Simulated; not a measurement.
# TeLa, PBE: a self-consistent calculation at fixed positions

Program: an electronic-structure code (development build), plane waves with its own PAW datasets. The cell is a known structure type with other elements put in, then strained and with its atoms displaced. It was generated, and needn't be a real material.

## Input

Lengths are in Å, energies in eV and positions fractional. Keys for the starting density, mixing and convergence are left out.

```yaml
crystal:
  lattice:
    - [-0.008078, 3.104396, 3.097693]
    - [3.093294, -0.003956, 3.093571]
    - [3.085992, 3.092972, 0.003346]
  atoms:
    - { symbol: Te, position: [0.463329, 0.479672, 0.476498] }
    - { symbol: La, position: [0.96778, 0.013396, 0.967211] }
kpoints:
  mp_grid: { grid: [5, 5, 5], shift: [0.0, 0.0, 0.5] }
magnetization:
  spin_polarized: false
scf:
  occupations: { method: fermi_dirac }
  lower_state_search: "off"
hamiltonian:
  pseudopotentials: { kind: paw }
  xc: pbe
basis:
  ecutwfc: 420
```

## Result

- Free energy: -13232.9145 eV per cell, -6616.4573 eV per atom (its zero depends on the PAW datasets)
- Energy extrapolated to zero smearing: -13232.8939 eV per cell
- Valence electrons: 27
- k-points at the start of the run: 63
- Spin: not polarised

Electrons near each atom are the smooth valence density's integral over a sphere (radii in Å: Te 1.40, La 1.40). The spheres may overlap, only waves up to 11 Å⁻¹ are summed, and the values aren't ionic charges.

| Atom | Electrons |
|---|---|
| Te 1 | 14.37 |
| La 2 | 8.33 |

Long-wave Fourier components of the smooth valence density, as its integral over the cell times exp(-iG·r), in electrons:

| h k l | d, Å | Re | Im |
|---|---|---|---|
| 1 0 0 | 3.584 | -5.44 | -1.43 |
| 0 1 0 | 3.578 | -5.55 | -1.83 |
| 1 1 1 | 3.572 | -4.53 | -3.59 |
| 0 0 1 | 3.567 | -5.60 | -0.52 |
| 1 0 1 | 3.101 | 12.9 | 5.25 |
| 1 1 0 | 3.094 | 13.2 | 3.88 |
| 0 1 1 | 3.094 | 13.5 | 3.13 |
| 1 -1 0 | 2.196 | 8.59 | 1.24 |
| 2 1 1 | 2.193 | 6.67 | 5.50 |
| 1 0 -1 | 2.188 | 8.63 | 0.55 |
| 0 1 -1 | 2.188 | 8.57 | -0.68 |
| 1 2 1 | 2.187 | 7.29 | 4.44 |
| 1 1 2 | 2.185 | 6.99 | 5.05 |
| 2 0 1 | 1.873 | -3.55 | -2.47 |

This state isn't known to be the ground state.
